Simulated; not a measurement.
# Mg6Ir2, PBEsol: a self-consistent calculation at fixed positions

Program: an electronic-structure code (development build), plane waves with its own PAW datasets. The cell is strained, with displaced atoms. It was generated, and needn't be a real material.

## Input

Lengths are in Å, energies in eV and positions fractional. Keys for the starting density, mixing and convergence are left out.

```yaml
crystal:
  lattice:
    - [4.538116, -0.070415, -6.4e-05]
    - [-2.330039, 4.152443, 0.056004]
    - [-0.000115, 0.116916, 8.242738]
  atoms:
    - { symbol: Mg, position: [0.31981, 0.631354, 0.596635] }
    - { symbol: Mg, position: [0.679261, 0.355866, 0.092252] }
    - { symbol: Mg, position: [0.323114, 0.645257, 0.921805] }
    - { symbol: Mg, position: [0.637523, 0.340088, 0.417269] }
    - { symbol: Mg, position: [0.947658, 0.972901, 0.234353] }
    - { symbol: Mg, position: [0.990003, 0.996469, 0.7596] }
    - { symbol: Ir, position: [0.334849, 0.681622, 0.233625] }
    - { symbol: Ir, position: [0.623129, 0.33336, 0.751135] }
kpoints:
  mp_grid: { grid: [5, 5, 3], shift: [0.0, 0.0, 0.0] }
magnetization:
  spin_polarized: false
scf:
  occupations: { method: gaussian, width: 0.2891 }
  lower_state_search: "off"
hamiltonian:
  pseudopotentials: { kind: paw }
  xc: pbesol
basis:
  ecutwfc: 420
```

## Result

- Free energy: -35071.6916 eV per cell, -4383.9615 eV per atom (its zero depends on the PAW datasets)
- Energy extrapolated to zero smearing: -35071.6140 eV per cell
- Valence electrons: 94
- k-points at the start of the run: 38
- Spin: not polarised

Electrons near each atom are the smooth valence density's integral over a sphere (radii in Å: Mg 1.40, Ir 1.40). The spheres may overlap, only waves up to 11 Å⁻¹ are summed, and the values aren't ionic charges.

| Atom | Electrons |
|---|---|
| Mg 1 | 9.02 |
| Mg 2 | 9.08 |
| Mg 3 | 9.12 |
| Mg 4 | 8.99 |
| Mg 5 | 9.23 |
| Mg 6 | 9.18 |
| Ir 7 | 15.97 |
| Ir 8 | 15.96 |

Long-wave Fourier components of the smooth valence density, as its integral over the cell times exp(-iG·r), in electrons:

| h k l | d, Å | Re | Im |
|---|---|---|---|
| 0 0 1 | 8.240 | 3.52 | 0.09 |
| 0 0 2 | 4.120 | -26.7 | -4.39 |
| 0 1 0 | 4.115 | -15.5 | 1.27 |
| 1 -1 0 | 4.025 | -6.83 | -0.50 |
| 1 0 0 | 3.923 | -15.3 | -0.07 |
| 0 1 1 | 3.723 | 10.0 | 1.04 |
| 0 1 -1 | 3.641 | -9.01 | 3.94 |
| 1 -1 -1 | 3.635 | -8.26 | -1.76 |
| 1 -1 1 | 3.598 | 6.10 | 5.60 |
| 1 0 1 | 3.561 | -0.49 | -1.56 |
| 1 0 -1 | 3.523 | 3.83 | 0.84 |
| 0 1 2 | 2.953 | -10.2 | -0.01 |
| 1 -1 -2 | 2.898 | -13.7 | -1.53 |
| 0 1 -2 | 2.872 | -15.0 | -3.73 |

This state isn't known to be the ground state.
